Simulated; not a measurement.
# Tb3InN, r2SCAN +U: a self-consistent calculation at fixed positions

Program: an electronic-structure code (development build), plane waves with its own PAW datasets. The cell is a slab in vacuum. It was generated, and needn't be a real material.

## Input

Lengths are in Å, energies in eV and positions fractional. Keys for the starting density, mixing and convergence are left out.

```yaml
crystal:
  lattice:
    - [4.736307, 0.0, 0.0]
    - [-0.017106, -4.734154, 0.0]
    - [0.0, 0.0, 12.752755]
  atoms:
    - { symbol: Tb, position: [0.500183, 0.502102, 0.276711] }
    - { symbol: Tb, position: [0.503609, 0.012733, 0.09339] }
    - { symbol: Tb, position: [0.995666, 0.503225, 0.093553] }
    - { symbol: In, position: [0.989667, 0.997615, 0.276157] }
    - { symbol: "N", position: [0.490245, 0.511271, 0.093166] }
kpoints:
  mp_grid: { grid: [4, 4, 1], shift: [0.5, 0.5, 0.0] }
magnetization:
  spin_polarized: false
scf:
  occupations: { method: fermi_dirac }
hamiltonian:
  pseudopotentials: { kind: paw }
  xc: r2scan
  hubbard:
    projectors: all-electron-ortho-atomic
    sites: [{ species: Tb, l: f, u: 4.93, j: 0.99 }]
basis:
  ecutwfc: 500
```

## Result

- Free energy: -35855.2855 eV per cell, -7171.0571 eV per atom (its zero depends on the PAW datasets)
- Energy extrapolated to zero smearing: -35855.1770 eV per cell
- Valence electrons: 75
- k-points at the start of the run: 8
- Spin: not polarised

Electrons near each atom are the smooth valence density's integral over a sphere (radii in Å: Tb 1.40, In 1.40, N 1.02). The spheres may overlap, only waves up to 11 Å⁻¹ are summed, and the values aren't ionic charges.

| Atom | Electrons |
|---|---|
| Tb 1 | 16.71 |
| Tb 2 | 16.80 |
| Tb 3 | 16.80 |
| In 4 | 11.52 |
| N 5 | 4.90 |

Eigenvalues of the Hubbard occupation matrices (for one spin):

- Tb 1 4f: 0.02 0.02 0.05 1.00 1.00 1.00 1.00
- Tb 2 4f: 0.01 0.02 0.04 1.00 1.00 1.00 1.00
- Tb 3 4f: 0.01 0.02 0.04 1.00 1.00 1.00 1.00

Long-wave Fourier components of the smooth valence density, as its integral over the cell times exp(-iG·r), in electrons:

| h k l | d, Å | Re | Im |
|---|---|---|---|
| 0 0 1 | 12.753 | 29.5 | -53.5 |
| 0 0 2 | 6.376 | -12.0 | -25.9 |
| 1 0 0 | 4.736 | -8.89 | 1.16 |
| 0 1 0 | 4.734 | -8.90 | -0.23 |
| 1 0 1 | 4.440 | -1.98 | 7.08 |
| 1 0 -1 | 4.440 | -3.83 | -6.54 |
| 0 1 1 | 4.438 | -2.91 | 6.31 |
| 0 1 -1 | 4.438 | -2.94 | -7.36 |
| 0 0 3 | 4.251 | 5.04 | -11.1 |
| 1 0 2 | 3.802 | 2.74 | 1.92 |
| 1 0 -2 | 3.802 | 2.33 | -2.79 |
| 0 1 2 | 3.801 | 1.97 | 1.93 |
| 0 1 -2 | 3.801 | 3.14 | -2.90 |
| 1 -1 0 | 3.354 | -0.25 | -0.23 |

This state isn't known to be the ground state.
